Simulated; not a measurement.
# Pb2Sb2O4Br2, PBEsol: a self-consistent calculation at fixed positions

Program: an electronic-structure code (development build), plane waves with its own PAW datasets. The cell is a known structure type with other elements put in, then strained and with its atoms displaced. It was generated, and needn't be a real material.

## Input

Lengths are in Å, energies in eV and positions fractional. Keys for the starting density, mixing and convergence are left out.

```yaml
crystal:
  lattice:
    - [5.58627, 0.006878, 0.234631]
    - [2.785619, -6.053268, -0.091122]
    - [-0.22814, -0.185474, -5.683955]
  atoms:
    - { symbol: Pb, position: [0.393807, 0.250466, 0.803928] }
    - { symbol: Pb, position: [0.620728, 0.731515, 0.25418] }
    - { symbol: Sb, position: [0.110261, 0.827671, 0.775273] }
    - { symbol: Sb, position: [0.929287, 0.160203, 0.251744] }
    - { symbol: O, position: [0.202181, 0.027092, 0.008918] }
    - { symbol: O, position: [0.767824, 0.965508, 0.477657] }
    - { symbol: O, position: [0.804382, 0.985857, 0.998466] }
    - { symbol: O, position: [0.254324, 0.973541, 0.508839] }
    - { symbol: Br, position: [0.773996, 0.493216, 0.78988] }
    - { symbol: Br, position: [0.265993, 0.50181, 0.24267] }
kpoints:
  mp_grid: { grid: [4, 3, 3], shift: [0.5, 0.5, 0.5] }
magnetization:
  spin_polarized: false
scf:
  occupations: { method: gaussian, width: 0.0105 }
  lower_state_search: "off"
hamiltonian:
  pseudopotentials: { kind: paw }
  xc: pbesol
basis:
  ecutwfc: 420
```

## Result

- Free energy: -44043.1796 eV per cell, -4404.3180 eV per atom (its zero depends on the PAW datasets)
- Energy extrapolated to zero smearing: -44043.1796 eV per cell
- Valence electrons: 96
- k-points at the start of the run: 18
- Spin: not polarised

Electrons near each atom are the smooth valence density's integral over a sphere (radii in Å: Pb 1.40, Sb 1.40, O 0.95, Br 1.40). The spheres may overlap, only waves up to 11 Å⁻¹ are summed, and the values aren't ionic charges.

| Atom | Electrons |
|---|---|
| Pb 1 | 11.83 |
| Pb 2 | 11.84 |
| Sb 3 | 13.07 |
| Sb 4 | 13.11 |
| O 5 | 5.68 |
| O 6 | 5.53 |
| O 7 | 5.64 |
| O 8 | 5.59 |
| Br 9 | 6.09 |
| Br 10 | 6.09 |

Long-wave Fourier components of the smooth valence density, as its integral over the cell times exp(-iG·r), in electrons:

| h k l | d, Å | Re | Im |
|---|---|---|---|
| 0 1 0 | 6.047 | 22.2 | 1.94 |
| 0 0 1 | 5.660 | 6.85 | -1.70 |
| 1 1 0 | 5.064 | 10.2 | -2.02 |
| 1 0 0 | 5.058 | 7.77 | -1.80 |
| 0 1 1 | 4.277 | -0.14 | -4.51 |
| 0 1 -1 | 4.001 | -0.73 | -3.93 |
| 1 0 -1 | 3.979 | -13.8 | -1.58 |
| 1 1 -1 | 3.864 | 16.4 | 2.30 |
| 1 1 1 | 3.690 | -13.4 | 2.35 |
| 1 0 1 | 3.593 | 16.9 | -3.04 |
| 1 2 0 | 3.269 | 14.3 | 0.86 |
| 1 -1 0 | 3.264 | 14.6 | -1.01 |
| 0 2 0 | 3.023 | -0.86 | 0.48 |
| 1 -1 -1 | 2.961 | -28.8 | 1.52 |

This state isn't known to be the ground state.
